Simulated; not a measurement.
# Ni4Sr2Sb4, r2SCAN: a self-consistent calculation at fixed positions

Program: an electronic-structure code (development build), plane waves with its own PAW datasets. The cell is a slab in vacuum. It was generated, and needn't be a real material.

## Input

Lengths are in Å, energies in eV and positions fractional. Keys for the starting density, mixing and convergence are left out.

```yaml
crystal:
  lattice:
    - [4.449281, 0.0, 0.0]
    - [-2.186444, 5.816489, 0.0]
    - [0.0, 0.0, 18.322706]
  atoms:
    - { symbol: Ni, position: [0.774765, 0.578585, 0.045088] }
    - { symbol: Ni, position: [0.956503, 0.829518, 0.275024] }
    - { symbol: Ni, position: [0.423037, 0.74886, 0.167278] }
    - { symbol: Ni, position: [0.468902, 0.011944, 0.390651] }
    - { symbol: Sr, position: [0.031608, 0.157141, 0.097864] }
    - { symbol: Sr, position: [0.185462, 0.402828, 0.320096] }
    - { symbol: Sb, position: [0.364789, 0.770278, 0.023069] }
    - { symbol: Sb, position: [0.543202, 0.125439, 0.260282] }
    - { symbol: Sb, position: [0.764376, 0.528293, 0.206982] }
    - { symbol: Sb, position: [0.85486, 0.795045, 0.41424] }
kpoints:
  mp_grid: { grid: [4, 3, 1], shift: [0.5, 0.0, 0.0] }
magnetization:
  spin_polarized: false
scf:
  occupations: { method: methfessel_paxton, width: 0.1186 }
  lower_state_search: "off"
hamiltonian:
  pseudopotentials: { kind: paw }
  xc: r2scan
basis:
  ecutwfc: 500
```

## Result

- Free energy: -56486.8637 eV per cell, -5648.6864 eV per atom (its zero depends on the PAW datasets)
- Energy extrapolated to zero smearing: -56486.8616 eV per cell
- Valence electrons: 152
- k-points at the start of the run: 6
- Spin: not polarised

Electrons near each atom are the smooth valence density's integral over a sphere (radii in Å: Ni 1.38, Sr 1.40, Sb 1.40). The spheres may overlap, only waves up to 11 Å⁻¹ are summed, and the values aren't ionic charges.

| Atom | Electrons |
|---|---|
| Ni 1 | 17.38 |
| Ni 2 | 17.85 |
| Ni 3 | 17.47 |
| Ni 4 | 17.45 |
| Sr 5 | 7.97 |
| Sr 6 | 8.14 |
| Sb 7 | 13.17 |
| Sb 8 | 13.43 |
| Sb 9 | 13.57 |
| Sb 10 | 13.12 |

Long-wave Fourier components of the smooth valence density, as the integral over the cell of the density times exp(-iG·r), in electrons:

| h k l | d, Å | Re | Im |
|---|---|---|---|
| 0 0 1 | 18.323 | 18.1 | -102 |
| 0 0 2 | 9.161 | -15.9 | -0.46 |
| 0 0 3 | 6.108 | 20.7 | -14.5 |
| 0 1 0 | 5.816 | 9.29 | 45.2 |
| 0 1 1 | 5.544 | -3.44 | 4.51 |
| 0 1 -1 | 5.544 | -51.0 | 24.1 |
| 0 1 2 | 4.910 | 1.52 | 36.1 |
| 0 1 -2 | 4.910 | -14.2 | -18.6 |
| 0 0 4 | 4.581 | 10.7 | -4.11 |
| 0 1 3 | 4.212 | 16.6 | -4.48 |
| 0 1 -3 | 4.212 | -3.27 | 5.57 |
| 1 0 0 | 4.165 | -13.2 | 16.8 |
| 1 -1 0 | 4.146 | -7.99 | -19.8 |
| 1 0 1 | 4.061 | 7.86 | 8.77 |

This state isn't known to be the ground state. Spin polarisation was switched off, and a magnetic state may lie much lower.
